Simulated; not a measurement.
# Zr2KNiO5, r2SCAN: a self-consistent calculation at fixed positions

Program: an electronic-structure code (development build), plane waves with its own PAW datasets. The cell is a known structure type with other elements put in, at an estimated volume. It was generated, and needn't be a real material.

## Input

Lengths are in Å, energies in eV and positions fractional. Keys for the starting density, mixing and convergence are left out.

```yaml
crystal:
  lattice:
    - [0.0, 5.43963235, 0.0]
    - [3.54963894, 0.0, 0.0]
    - [1.77481897, 2.71981568, -5.35230712]
  atoms:
    - { symbol: Zr, position: [0.7022, 0.2022, 0.5956] }
    - { symbol: Zr, position: [0.2978, 0.7978, 0.4044] }
    - { symbol: K, position: [0.0, 0.0, 0.0] }
    - { symbol: Ni, position: [0.5, 0.5, 0.0] }
    - { symbol: O, position: [0.1103, 0.3504, 0.2992] }
    - { symbol: O, position: [0.5905, 0.3504, 0.2992] }
    - { symbol: O, position: [0.8897, 0.6496, 0.7008] }
    - { symbol: O, position: [0.4095, 0.6496, 0.7008] }
    - { symbol: O, position: [0.5, 0.0, 0.0] }
kpoints:
  mp_grid: { grid: [4, 5, 4], shift: [0.0, 0.5, 0.0] }
magnetization:
  spin_polarized: false
scf:
  occupations: { method: fermi_dirac }
  lower_state_search: "off"
hamiltonian:
  pseudopotentials: { kind: paw }
  xc: r2scan
basis:
  ecutwfc: 500
```

## Result

- Free energy: -18630.5574 eV per cell, -2070.0619 eV per atom (its zero depends on the PAW datasets)
- Energy extrapolated to zero smearing: -18630.5107 eV per cell
- Valence electrons: 81
- k-points at the start of the run: 27
- Spin: not polarised

Electrons near each atom are the smooth valence density's integral over a sphere (radii in Å: Zr 1.40, K 1.40, Ni 1.38, O 0.95). The spheres may overlap, only waves up to 11 Å⁻¹ are summed, and the values aren't ionic charges.

| Atom | Electrons |
|---|---|
| Zr 1 | 10.21 |
| Zr 2 | 10.21 |
| K 3 | 7.96 |
| Ni 4 | 18.98 |
| O 5 | 5.77 |
| O 6 | 5.77 |
| O 7 | 5.77 |
| O 8 | 5.77 |
| O 9 | 5.96 |

Long-wave Fourier components of the smooth valence density, as its integral over the cell times exp(-iG·r), in electrons:

| h k l | d, Å | Re | Im |
|---|---|---|---|
| 0 0 1 | 5.352 | 7.28 | 0.00 |
| 1 0 1 | 4.849 | -20.4 | 0.00 |
| 1 0 0 | 4.849 | -20.4 | 0.00 |
| 0 1 1 | 3.369 | -11.5 | 0.00 |
| 0 1 0 | 3.369 | -11.5 | 0.00 |
| 1 0 2 | 2.984 | -2.83 | 0.00 |
| 1 0 -1 | 2.984 | -2.83 | 0.00 |
| 1 1 1 | 2.973 | 3.48 | 0.00 |
| 1 -1 0 | 2.973 | 3.48 | 0.00 |
| 2 0 1 | 2.720 | 15.3 | 0.00 |
| 0 0 2 | 2.676 | 11.7 | 0.00 |
| 1 -1 -1 | 2.599 | 20.7 | 0.00 |
| 1 1 0 | 2.599 | 20.7 | 0.00 |
| 1 1 2 | 2.599 | 20.7 | 0.00 |

This state isn't known to be the ground state.
